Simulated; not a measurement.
# SnTe, PBEsol: a self-consistent calculation at fixed positions

Program: an electronic-structure code (development build), plane waves with its own PAW datasets. The cell is strained, with displaced atoms. It was generated, and needn't be a real material.

## Input

Lengths are in Å, energies in eV and positions fractional. Keys for the starting density, mixing and convergence are left out.

```yaml
crystal:
  lattice:
    - [-0.013538, 3.172389, 3.185385]
    - [3.158866, -0.003245, 3.175092]
    - [3.151922, 3.155153, 0.003698]
  atoms:
    - { symbol: Sn, position: [0.028503, 0.962388, 0.034517] }
    - { symbol: Te, position: [0.552342, 0.485897, 0.439451] }
kpoints:
  mp_grid: { grid: [5, 5, 5], shift: [0.0, 0.5, 0.0] }
magnetization:
  spin_polarized: false
scf:
  occupations: { method: fermi_dirac }
  lower_state_search: "off"
hamiltonian:
  pseudopotentials: { kind: paw }
  xc: pbesol
basis:
  ecutwfc: 420
```

## Result

- Free energy: -12851.7905 eV per cell, -6425.8952 eV per atom (its zero depends on the PAW datasets)
- Energy extrapolated to zero smearing: -12851.7889 eV per cell
- Valence electrons: 30
- k-points at the start of the run: 63
- Spin: not polarised

Electrons near each atom are the smooth valence density's integral over a sphere (radii in Å: Sn 1.40, Te 1.40). The spheres may overlap, only waves up to 11 Å⁻¹ are summed, and the values aren't ionic charges.

| Atom | Electrons |
|---|---|
| Sn 1 | 12.10 |
| Te 2 | 14.10 |

Long-wave Fourier components of the smooth valence density, as its integral over the cell times exp(-iG·r), in electrons:

| h k l | d, Å | Re | Im |
|---|---|---|---|
| 1 0 0 | 3.675 | -1.09 | 1.85 |
| 0 1 0 | 3.659 | -1.76 | 1.23 |
| 1 1 1 | 3.654 | -1.53 | -3.00 |
| 0 0 1 | 3.648 | -0.95 | -6.03 |
| 1 1 0 | 3.178 | 18.1 | -1.88 |
| 1 0 1 | 3.165 | 17.6 | -2.73 |
| 0 1 1 | 3.162 | 17.2 | 4.64 |
| 2 1 1 | 2.248 | 12.5 | -3.31 |
| 1 -1 0 | 2.244 | 11.9 | -5.24 |
| 1 0 -1 | 2.244 | 11.3 | -4.28 |
| 1 2 1 | 2.239 | 12.7 | 2.03 |
| 0 1 -1 | 2.238 | 12.0 | 0.64 |
| 1 1 2 | 2.230 | 11.5 | 1.22 |
| 2 1 0 | 1.919 | 0.16 | 2.41 |

This state isn't known to be the ground state.
